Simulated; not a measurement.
# AuO2H2, r2SCAN: a self-consistent calculation at fixed positions

Program: an electronic-structure code (development build), plane waves with its own PAW datasets. The cell is a known structure type with other elements put in, at an estimated volume. It was generated, and needn't be a real material.

## Input

Lengths are in Å, energies in eV and positions fractional. Keys for the starting density, mixing and convergence are left out.

```yaml
crystal:
  lattice:
    - [1.608363, 2.785765, 0.0]
    - [-1.608363, 2.785765, 0.0]
    - [0.0, 0.0, 4.87935]
  atoms:
    - { symbol: Au, position: [0.0, 0.0, 0.0] }
    - { symbol: O, position: [0.3333, 0.3334, 0.2216] }
    - { symbol: O, position: [0.6667, 0.6666, 0.7784] }
    - { symbol: H, position: [0.3333, 0.3334, 0.4303] }
    - { symbol: H, position: [0.6667, 0.6666, 0.5697] }
kpoints:
  mp_grid: { grid: [6, 6, 4], shift: [0.0, 0.0, 0.0] }
magnetization:
  spin_polarized: false
scf:
  occupations: { method: fermi_dirac, width: 0.0465 }
  lower_state_search: "off"
hamiltonian:
  pseudopotentials: { kind: paw }
  xc: r2scan
basis:
  ecutwfc: 500
```

## Result

- Free energy: -14327.6720 eV per cell, -2865.5344 eV per atom (its zero depends on the PAW datasets)
- Energy extrapolated to zero smearing: -14327.6637 eV per cell
- Valence electrons: 33
- k-points at the start of the run: 47
- Spin: not polarised

Electrons near each atom are the smooth valence density's integral over a sphere (radii in Å: Au 1.40, O 0.95, H 0.66). The spheres may overlap, only waves up to 11 Å⁻¹ are summed, and the values aren't ionic charges.

| Atom | Electrons |
|---|---|
| Au 1 | 18.09 |
| O 2 | 5.83 |
| O 3 | 5.83 |
| H 4 | 0.94 |
| H 5 | 0.94 |

Long-wave Fourier components of the smooth valence density, as its integral over the cell times exp(-iG·r), in electrons:

| h k l | d, Å | Re | Im |
|---|---|---|---|
| 0 0 1 | 4.879 | 16.1 | 0.00 |
| 0 1 0 | 2.786 | 6.30 | 0.00 |
| 1 0 0 | 2.786 | 6.30 | 0.00 |
| 1 1 0 | 2.786 | 6.30 | 0.00 |
| 0 0 2 | 2.440 | 2.77 | 0.00 |
| 0 1 1 | 2.419 | 2.42 | 0.00 |
| 0 1 -1 | 2.419 | 15.9 | 0.00 |
| 1 0 1 | 2.419 | 2.42 | 0.00 |
| 1 0 -1 | 2.419 | 15.9 | 0.00 |
| 1 1 1 | 2.419 | 15.9 | 0.00 |
| 1 1 -1 | 2.419 | 2.42 | 0.00 |
| 0 1 2 | 1.835 | 7.30 | 0.00 |
| 0 1 -2 | 1.835 | 9.64 | 0.00 |
| 1 0 2 | 1.835 | 7.30 | 0.00 |

This state isn't known to be the ground state.
